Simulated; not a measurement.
# Al4K4O8, PBE: a self-consistent calculation at fixed positions

Program: an electronic-structure code (development build), plane waves with its own PAW datasets. The cell is a slab in vacuum. It was generated, and needn't be a real material.

## Input

Lengths are in Å, energies in eV and positions fractional. Keys for the starting density, mixing and convergence are left out.

```yaml
crystal:
  lattice:
    - [5.551505, 0.0, 0.0]
    - [-2.849271, -4.747289, 0.0]
    - [0.0, 0.0, 17.933912]
  atoms:
    - { symbol: Al, position: [0.072228, 0.448295, 0.220898] }
    - { symbol: Al, position: [0.697609, 0.799108, 0.465696] }
    - { symbol: Al, position: [0.404788, 0.081049, 0.159591] }
    - { symbol: Al, position: [0.048022, 0.455849, 0.401414] }
    - { symbol: K, position: [0.068925, 0.424337, 0.033396] }
    - { symbol: K, position: [0.740957, 0.797186, 0.279495] }
    - { symbol: K, position: [0.73572, 0.755069, 0.091211] }
    - { symbol: K, position: [0.38512, 0.126272, 0.345697] }
    - { symbol: O, position: [0.741948, 0.276265, 0.18796] }
    - { symbol: O, position: [0.392286, 0.627931, 0.436669] }
    - { symbol: O, position: [0.248629, 0.780875, 0.186294] }
    - { symbol: O, position: [0.890118, 0.135875, 0.435636] }
    - { symbol: O, position: [0.395403, 0.083381, 0.061094] }
    - { symbol: O, position: [0.055275, 0.452456, 0.314061] }
    - { symbol: O, position: [0.228051, 0.260251, 0.189874] }
    - { symbol: O, position: [0.882504, 0.64154, 0.436699] }
kpoints:
  mp_grid: { grid: [4, 4, 1], shift: [0.0, 0.5, 0.0] }
magnetization:
  spin_polarized: false
scf:
  occupations: { method: fermi_dirac }
  lower_state_search: "off"
hamiltonian:
  pseudopotentials: { kind: paw }
  xc: pbe
basis:
  ecutwfc: 420
```

## Result

- Free energy: -12854.3070 eV per cell, -803.3942 eV per atom (its zero depends on the PAW datasets)
- Energy extrapolated to zero smearing: -12854.3070 eV per cell
- Valence electrons: 96
- k-points at the start of the run: 8
- Spin: not polarised

Electrons near each atom are the smooth valence density's integral over a sphere (radii in Å: Al 1.40, K 1.40, O 0.95). The spheres may overlap, only waves up to 11 Å⁻¹ are summed, and the values aren't ionic charges.

| Atom | Electrons |
|---|---|
| Al 1 | 5.34 |
| Al 2 | 4.87 |
| Al 3 | 5.78 |
| Al 4 | 5.56 |
| K 5 | 7.80 |
| K 6 | 7.82 |
| K 7 | 7.81 |
| K 8 | 7.82 |
| O 9 | 5.88 |
| O 10 | 5.91 |
| O 11 | 5.98 |
| O 12 | 5.88 |
| O 13 | 5.61 |
| O 14 | 5.95 |
| O 15 | 5.80 |
| O 16 | 5.78 |

Long-wave Fourier components of the smooth valence density, as its integral over the cell times exp(-iG·r), in electrons:

| h k l | d, Å | Re | Im |
|---|---|---|---|
| 0 0 1 | 17.934 | -0.23 | -61.4 |
| 0 0 2 | 8.967 | -0.04 | 0.33 |
| 0 0 3 | 5.978 | -2.26 | -21.6 |
| 1 -1 0 | 4.825 | -4.44 | 5.32 |
| 1 0 0 | 4.760 | 6.40 | -1.66 |
| 0 1 0 | 4.747 | -4.38 | -1.10 |
| 1 -1 1 | 4.659 | -2.23 | -1.68 |
| 1 -1 -1 | 4.659 | -4.36 | -7.09 |
| 1 0 1 | 4.601 | -4.38 | -7.82 |
| 1 0 -1 | 4.601 | -0.73 | -2.72 |
| 0 1 1 | 4.589 | 0.79 | -4.06 |
| 0 1 -1 | 4.589 | 4.31 | -5.85 |
| 0 0 4 | 4.484 | -0.23 | 6.90 |
| 1 -1 2 | 4.249 | -3.60 | 4.97 |

This state isn't known to be the ground state.
